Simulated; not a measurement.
# Ba3In2Br2O5, r2SCAN: a self-consistent calculation at fixed positions

Program: an electronic-structure code (development build), plane waves with its own PAW datasets. The cell is strained, with displaced atoms. It was generated, and needn't be a real material.

## Input

Lengths are in Å, energies in eV and positions fractional. Keys for the starting density, mixing and convergence are left out.

```yaml
crystal:
  lattice:
    - [0.084526, 4.233424, 0.015081]
    - [4.256653, 0.084526, 0.049447]
    - [2.020345, 2.113152, -12.793019]
  atoms:
    - { symbol: Ba, position: [0.520778, 0.487124, 0.001354] }
    - { symbol: Ba, position: [0.345955, 0.331756, 0.314355] }
    - { symbol: Ba, position: [0.670097, 0.674469, 0.690313] }
    - { symbol: In, position: [0.082962, 0.092468, 0.841884] }
    - { symbol: In, position: [0.91998, 0.93333, 0.154706] }
    - { symbol: Br, position: [0.19846, 0.189692, 0.590364] }
    - { symbol: Br, position: [0.793366, 0.787102, 0.410091] }
    - { symbol: O, position: [0.591658, 0.08867, 0.825814] }
    - { symbol: O, position: [0.10425, 0.583161, 0.822163] }
    - { symbol: O, position: [0.442972, 0.915478, 0.179361] }
    - { symbol: O, position: [0.911579, 0.417145, 0.180189] }
    - { symbol: O, position: [0.002524, 0.99023, 0.000659] }
kpoints:
  mp_grid: { grid: [4, 4, 2], shift: [0.0, 0.5, 0.0] }
magnetization:
  spin_polarized: false
scf:
  occupations: { method: fermi_dirac }
  lower_state_search: "off"
hamiltonian:
  pseudopotentials: { kind: paw }
  xc: r2scan
basis:
  ecutwfc: 500
```

## Result

- Free energy: -37561.0601 eV per cell, -3130.0883 eV per atom (its zero depends on the PAW datasets)
- Energy extrapolated to zero smearing: -37561.0601 eV per cell
- Valence electrons: 100
- k-points at the start of the run: 16
- Spin: not polarised

Electrons near each atom are the smooth valence density's integral over a sphere (radii in Å: Ba 1.40, In 1.40, Br 1.40, O 0.95). The spheres may overlap, only waves up to 11 Å⁻¹ are summed, and the values aren't ionic charges.

| Atom | Electrons |
|---|---|
| Ba 1 | 7.32 |
| Ba 2 | 7.40 |
| Ba 3 | 7.41 |
| In 4 | 11.73 |
| In 5 | 11.83 |
| Br 6 | 6.18 |
| Br 7 | 6.18 |
| O 8 | 5.70 |
| O 9 | 5.70 |
| O 10 | 5.71 |
| O 11 | 5.69 |
| O 12 | 5.77 |

Long-wave Fourier components of the smooth valence density, as its integral over the cell times exp(-iG·r), in electrons:

| h k l | d, Å | Re | Im |
|---|---|---|---|
| 0 0 1 | 12.822 | 21.2 | 0.02 |
| 0 0 2 | 6.411 | -15.3 | 0.28 |
| 0 0 3 | 4.274 | -17.3 | -0.52 |
| 0 1 0 | 4.212 | 13.7 | -1.25 |
| 0 1 1 | 4.180 | 12.0 | -1.05 |
| 1 0 0 | 4.179 | 12.5 | 1.44 |
| 1 0 1 | 4.170 | 13.4 | 1.69 |
| 0 1 -1 | 3.844 | 5.32 | -0.77 |
| 1 0 -1 | 3.802 | 3.57 | 0.04 |
| 1 0 2 | 3.782 | 6.98 | -0.50 |
| 0 1 2 | 3.773 | 6.05 | -0.99 |
| 0 1 -2 | 3.312 | -7.13 | 1.72 |
| 1 0 -2 | 3.274 | -7.40 | 0.71 |
| 1 0 3 | 3.253 | -5.58 | -0.38 |

This state isn't known to be the ground state.
